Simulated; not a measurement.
# Ba4In4Zn2, PBE0: a self-consistent calculation at fixed positions

Program: an electronic-structure code (development build), plane waves with its own PAW datasets. The cell is a known structure type with other elements put in, then strained and with its atoms displaced. It was generated, and needn't be a real material.

## Input

Lengths are in Å, energies in eV and positions fractional. Keys for the starting density, mixing and convergence are left out.

```yaml
crystal:
  lattice:
    - [-0.008913, 0.01276, 6.960306]
    - [7.041204, -3.569093, 3.46451]
    - [7.063942, 3.59626, -3.48261]
  atoms:
    - { symbol: Ba, position: [0.241111, 0.089094, 0.639086] }
    - { symbol: Ba, position: [0.740709, 0.9276, 0.324362] }
    - { symbol: Ba, position: [0.18846, 0.667823, 0.05506] }
    - { symbol: Ba, position: [0.8535, 0.293416, 0.959614] }
    - { symbol: In, position: [0.272849, 0.849276, 0.40235] }
    - { symbol: In, position: [0.674422, 0.20058, 0.580387] }
    - { symbol: In, position: [0.216942, 0.401848, 0.801588] }
    - { symbol: In, position: [0.81707, 0.588115, 0.172261] }
    - { symbol: Zn, position: [0.285643, 0.475986, 0.511401] }
    - { symbol: Zn, position: [0.738546, 0.486843, 0.507978] }
kpoints:
  mp_grid: { grid: [2, 2, 2], shift: [0, 0, 0] }
magnetization:
  spin_polarized: false
scf:
  occupations: { method: fermi_dirac }
hamiltonian:
  pseudopotentials: { kind: paw }
  xc: pbe0
basis:
  ecutwfc: 420
```

## Result

The hybrid ran on the mesh above. Its free energy and density were then corrected to a 4×3×3 mesh, by adding the change that a PBE run showed between the two meshes.

- Free energy: -52856.6819 eV per cell, -5285.6682 eV per atom (its zero depends on the PAW datasets)
- Valence electrons: 116
- k-points at the start of the run: 8
- Spin: not polarised

Electrons near each atom are the smooth valence density's integral over a sphere (radii in Å: Ba 1.40, In 1.40, Zn 1.40). The spheres may overlap, only waves up to 11 Å⁻¹ are summed, and the values aren't ionic charges.

| Atom | Electrons |
|---|---|
| Ba 1 | 7.39 |
| Ba 2 | 7.36 |
| Ba 3 | 7.34 |
| Ba 4 | 7.37 |
| In 5 | 11.48 |
| In 6 | 11.59 |
| In 7 | 11.47 |
| In 8 | 11.43 |
| Zn 9 | 11.37 |
| Zn 10 | 11.23 |

Long-wave Fourier components of the smooth valence density, as its integral over the cell times exp(-iG·r), in electrons:

| h k l | d, Å | Re | Im |
|---|---|---|---|
| 0 1 1 | 7.053 | 25.9 | 1.33 |
| 0 0 1 | 6.407 | -26.2 | -0.59 |
| 0 1 0 | 6.387 | -23.2 | -6.17 |
| 1 0 -1 | 6.248 | 1.90 | 4.89 |
| 1 1 0 | 6.235 | 2.84 | 1.46 |
| 1 0 0 | 5.006 | 3.40 | -2.38 |
| 1 1 -1 | 4.988 | -2.98 | 0.03 |
| 1 1 1 | 4.084 | -18.5 | -0.45 |
| 1 0 -2 | 4.081 | -18.6 | 1.36 |
| 1 -1 -1 | 4.081 | 11.9 | 3.00 |
| 1 2 0 | 4.064 | 15.9 | -4.38 |
| 0 1 2 | 3.940 | -18.6 | 2.76 |
| 0 2 1 | 3.926 | -19.4 | -11.2 |
| 1 -1 -2 | 3.901 | 0.46 | -4.89 |

This state isn't known to be the ground state.
